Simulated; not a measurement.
# Cr2F4, r2SCAN: a self-consistent calculation at fixed positions

Program: an electronic-structure code (development build), plane waves with its own PAW datasets. The cell matches entry 9009095 of the Crystallography Open Database, at 1.018 times its volume per atom.

## Input

Lengths are in Å, energies in eV and positions fractional. Keys for the starting density, mixing and convergence are left out.

```yaml
crystal:
  lattice:
    - [4.75942609, 0.0, 0.0]
    - [0.0, 4.74534495, 0.0]
    - [-0.39907969, 0.0, 3.50265397]
  atoms:
    - { symbol: Cr, position: [0.0, 0.0, 0.0] }
    - { symbol: Cr, position: [0.5, 0.5, 0.5] }
    - { symbol: F, position: [0.297, 0.297, 0.044] }
    - { symbol: F, position: [0.203, 0.797, 0.456] }
    - { symbol: F, position: [0.703, 0.703, 0.956] }
    - { symbol: F, position: [0.797, 0.203, 0.544] }
kpoints:
  mp_grid: { grid: [4, 4, 5], shift: [0.5, 0.0, 0.5] }
magnetization:
  spin_polarized: true
scf:
  occupations: { method: fermi_dirac }
hamiltonian:
  pseudopotentials: { kind: paw }
  xc: r2scan
basis:
  ecutwfc: 500
```

## Result

- Free energy: -10009.0323 eV per cell, -1668.1720 eV per atom (its zero depends on the PAW datasets)
- Energy extrapolated to zero smearing: -10009.0319 eV per cell
- Valence electrons: 56
- k-points at the start of the run: 30
- Spin: collinear
- Total spin moment of the cell: about 8.0 μB

Electrons near each atom are the smooth valence density's integral over a sphere (radii in Å: Cr 1.40, F 0.96). The spheres may overlap, only waves up to 11 Å⁻¹ are summed, and the values aren't ionic charges. The spin moments are the program's own, from other spheres that don't overlap.

| Atom | Electrons | Spin moment, μB |
|---|---|---|
| Cr 1 | 13.27 | 3.13 |
| Cr 2 | 13.27 | 3.13 |
| F 3 | 6.77 | 0.03 |
| F 4 | 6.77 | 0.03 |
| F 5 | 6.77 | 0.03 |
| F 6 | 6.77 | 0.03 |

Long-wave Fourier components of the smooth valence density, as its integral over the cell times exp(-iG·r), in electrons:

| h k l | d, Å | Re | Im |
|---|---|---|---|
| 1 1 0 | 3.350 | 21.8 | 0.00 |
| 1 -1 0 | 3.350 | 21.8 | 0.00 |
| 1 0 -1 | 2.981 | 18.2 | 0.00 |
| 0 1 1 | 2.818 | 12.1 | 0.00 |
| 0 1 -1 | 2.818 | 12.1 | 0.00 |
| 1 0 1 | 2.674 | 6.32 | 0.00 |
| 1 1 -1 | 2.524 | -18.8 | 0.00 |
| 1 -1 -1 | 2.524 | 18.8 | 0.00 |
| 0 2 0 | 2.373 | 0.30 | 0.00 |
| 2 0 0 | 2.364 | 0.29 | 0.00 |
| 1 1 1 | 2.329 | -15.0 | 0.00 |
| 1 -1 1 | 2.329 | 15.0 | 0.00 |
| 1 2 0 | 2.121 | 9.17 | 0.00 |
| 1 -2 0 | 2.121 | -9.17 | 0.00 |

This state isn't known to be the ground state.
